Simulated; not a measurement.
# S2Ni2, Hartree-Fock: a self-consistent calculation at fixed positions

Program: an electronic-structure code (development build), plane waves with its own PAW datasets. The cell is a known structure type with other elements put in, at an estimated volume. It was generated, and needn't be a real material.

## Input

Lengths are in Å, energies in eV and positions fractional. Keys for the starting density, mixing and convergence are left out.

```yaml
crystal:
  lattice:
    - [1.724989, 2.987765, 0.0]
    - [-1.724989, 2.987765, 0.0]
    - [0.0, 0.0, 5.226952]
  atoms:
    - { symbol: S, position: [0.3333, 0.3334, 0.25], spin: 0.0 }
    - { symbol: S, position: [0.6666, 0.6667, 0.75], spin: 0.0 }
    - { symbol: Ni, position: [0.0, 0.0, 0.0], spin: -2.0 }
    - { symbol: Ni, position: [0.0, 0.0, 0.5], spin: 2.0 }
kpoints:
  mp_grid: { grid: [6, 6, 4], shift: [0, 0, 0] }
magnetization:
  spin_polarized: true
scf:
  occupations: { method: fermi_dirac }
hamiltonian:
  pseudopotentials: { kind: paw }
  xc: hf
basis:
  ecutwfc: 420
```

## Result

- Free energy: -13383.2862 eV per cell, -3345.8216 eV per atom (its zero depends on the PAW datasets)
- Energy extrapolated to zero smearing: -13383.2862 eV per cell
- Valence electrons: 48
- k-points at the start of the run: 47
- Spin: collinear
- Total spin moment of the cell: about 0.0 μB

Electrons near each atom are the smooth valence density's integral over a sphere (radii in Å: S 1.32, Ni 1.38). The spheres may overlap, only waves up to 11 Å⁻¹ are summed, and the values aren't ionic charges. The spin moments are the program's own, from other spheres that don't overlap.

| Atom | Electrons | Spin moment, μB |
|---|---|---|
| S 1 | 5.84 | 0.00 |
| S 2 | 5.84 | 0.00 |
| Ni 3 | 17.49 | -1.83 |
| Ni 4 | 17.49 | 1.83 |

Long-wave Fourier components of the smooth valence density, as its integral over the cell times exp(-iG·r), in electrons:

| h k l | d, Å | Re | Im |
|---|---|---|---|
| 0 1 0 | 2.988 | 24.1 | 0.00 |
| 1 0 0 | 2.988 | 24.1 | 0.00 |
| 1 1 0 | 2.988 | 24.1 | 0.00 |
| 0 0 2 | 2.614 | 20.9 | 0.00 |
| 0 1 1 | 2.594 | -3.56 | 0.00 |
| 0 1 -1 | 2.594 | 3.56 | 0.00 |
| 1 0 1 | 2.594 | -3.56 | 0.00 |
| 1 0 -1 | 2.594 | 3.56 | 0.00 |
| 1 1 1 | 2.594 | 3.56 | 0.00 |
| 1 1 -1 | 2.594 | -3.56 | 0.00 |
| 0 1 2 | 1.967 | 21.4 | 0.00 |
| 0 1 -2 | 1.967 | 21.4 | 0.00 |
| 1 0 2 | 1.967 | 21.4 | 0.00 |
| 1 0 -2 | 1.967 | 21.4 | 0.00 |

This state isn't known to be the ground state.
